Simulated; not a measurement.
# Ru2Hf, a composed functional: a self-consistent calculation at fixed positions

Program: an electronic-structure code (development build), plane waves with its own PAW datasets. The cell is a known structure type with other elements put in, at an estimated volume. It was generated, and needn't be a real material.

## Input

Lengths are in Å, energies in eV and positions fractional. Keys for the starting density, mixing and convergence are left out.

```yaml
crystal:
  lattice:
    - [0.0, 0.0, 3.81310141]
    - [2.9136522, 0.0, 0.0]
    - [1.4568261, 4.2240919, -1.9065512]
  atoms:
    - { symbol: Ru, position: [0.339, 0.661, 0.678] }
    - { symbol: Ru, position: [0.661, 0.339, 0.322] }
    - { symbol: Hf, position: [0.0, 0.0, 0.0] }
kpoints:
  mp_grid: { grid: [5, 6, 4], shift: [0.0, 0.0, 0.0] }
magnetization:
  spin_polarized: false
scf:
  occupations: { method: fermi_dirac }
  lower_state_search: "off"
hamiltonian:
  pseudopotentials: { kind: paw }
  xc: { exchange: { pbe: 0.66, b88: 0.34 }, correlation: lyp }
basis:
  ecutwfc: 420
```

## Result

- Free energy: -27484.9378 eV per cell, -9161.6459 eV per atom (its zero depends on the PAW datasets)
- Energy extrapolated to zero smearing: -27484.8800 eV per cell
- Valence electrons: 58
- k-points at the start of the run: 62
- Spin: not polarised

Electrons near each atom are the smooth valence density's integral over a sphere (radii in Å: Ru 1.40, Hf 1.40). The spheres may overlap, only waves up to 11 Å⁻¹ are summed, and the values aren't ionic charges.

| Atom | Electrons |
|---|---|
| Ru 1 | 15.32 |
| Ru 2 | 15.32 |
| Hf 3 | 24.38 |

Long-wave Fourier components of the smooth valence density, as its integral over the cell times exp(-iG·r), in electrons:

| h k l | d, Å | Re | Im |
|---|---|---|---|
| 0 0 1 | 4.224 | 10.1 | 0.00 |
| 1 0 0 | 3.475 | 7.43 | 0.00 |
| 1 0 -1 | 3.475 | 7.43 | 0.00 |
| 0 1 0 | 2.754 | 6.91 | 0.00 |
| 0 1 1 | 2.754 | 6.91 | 0.00 |
| 1 1 0 | 2.315 | 28.6 | 0.00 |
| 1 -1 -1 | 2.315 | 28.6 | 0.00 |
| 1 0 1 | 2.265 | 27.8 | 0.00 |
| 1 0 -2 | 2.265 | 27.8 | 0.00 |
| 0 0 2 | 2.112 | 5.07 | 0.00 |
| 1 1 -1 | 2.030 | 7.23 | 0.00 |
| 1 -1 -2 | 2.030 | 7.23 | 0.00 |
| 1 1 1 | 2.030 | 7.23 | 0.00 |
| 1 -1 0 | 2.030 | 7.23 | 0.00 |

This state isn't known to be the ground state.
